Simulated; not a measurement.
# Rh6P4Yb, PBE: a self-consistent calculation at fixed positions

Program: an electronic-structure code (development build), plane waves with its own PAW datasets. The cell is a known structure type with other elements put in, then strained and with its atoms displaced. It was generated, and needn't be a real material.

## Input

Lengths are in Å, energies in eV and positions fractional. Keys for the starting density, mixing and convergence are left out.

```yaml
crystal:
  lattice:
    - [7.070174, -0.008482, 8.1e-05]
    - [-3.542433, 6.161844, 0.001246]
    - [4.2e-05, 0.000774, 3.676411]
  atoms:
    - { symbol: Rh, position: [0.19494, 0.807545, 0.522086] }
    - { symbol: Rh, position: [0.596138, 0.781557, 0.50227] }
    - { symbol: Rh, position: [0.203688, 0.414446, 0.505846] }
    - { symbol: P, position: [0.800251, 0.189379, 0.494974] }
    - { symbol: P, position: [0.378635, 0.181911, 0.502697] }
    - { symbol: P, position: [0.81528, 0.624577, 0.511939] }
    - { symbol: P, position: [0.338063, 0.653398, 0.00447] }
    - { symbol: Yb, position: [0.991964, 0.988812, 0.014297] }
    - { symbol: Rh, position: [0.534865, 0.463413, 0.00368] }
    - { symbol: Rh, position: [0.945051, 0.464383, 0.976271] }
    - { symbol: Rh, position: [0.523411, 0.056665, 0.976173] }
kpoints:
  mp_grid: { grid: [3, 3, 5], shift: [0.5, 0.0, 0.5] }
magnetization:
  spin_polarized: false
scf:
  occupations: { method: fermi_dirac }
  lower_state_search: "off"
hamiltonian:
  pseudopotentials: { kind: paw }
  xc: pbe
basis:
  ecutwfc: 420
```

## Result

- Free energy: -55244.1934 eV per cell, -5022.1994 eV per atom (its zero depends on the PAW datasets)
- Energy extrapolated to zero smearing: -55244.0571 eV per cell
- Valence electrons: 146
- k-points at the start of the run: 23
- Spin: not polarised

Electrons near each atom are the smooth valence density's integral over a sphere (radii in Å: Rh 1.40, P 1.39, Yb 1.40). The spheres may overlap, only waves up to 11 Å⁻¹ are summed, and the values aren't ionic charges.

| Atom | Electrons |
|---|---|
| Rh 1 | 16.60 |
| Rh 2 | 16.62 |
| Rh 3 | 16.61 |
| P 4 | 4.83 |
| P 5 | 4.95 |
| P 6 | 5.02 |
| P 7 | 5.38 |
| Yb 8 | 22.12 |
| Rh 9 | 16.49 |
| Rh 10 | 16.48 |
| Rh 11 | 16.48 |

Long-wave Fourier components of the smooth valence density, as its integral over the cell times exp(-iG·r), in electrons:

| h k l | d, Å | Re | Im |
|---|---|---|---|
| 0 1 0 | 6.158 | -0.36 | 9.44 |
| 1 -1 0 | 6.138 | 1.71 | 5.49 |
| 1 0 0 | 6.125 | 0.99 | -7.11 |
| 0 0 1 | 3.676 | 13.0 | 4.21 |
| 1 -2 0 | 3.554 | 3.34 | -7.92 |
| 1 1 0 | 3.546 | 3.94 | 1.50 |
| 2 -1 0 | 3.535 | 1.55 | 2.83 |
| 0 1 1 | 3.157 | 7.20 | -20.6 |
| 0 1 -1 | 3.156 | 8.16 | -18.3 |
| 1 -1 -1 | 3.154 | 4.57 | -12.6 |
| 1 -1 1 | 3.154 | 6.83 | -24.4 |
| 1 0 1 | 3.152 | 7.57 | 18.6 |
| 1 0 -1 | 3.152 | 5.59 | 20.2 |
| 0 2 0 | 3.079 | 28.2 | 19.7 |

This state isn't known to be the ground state.
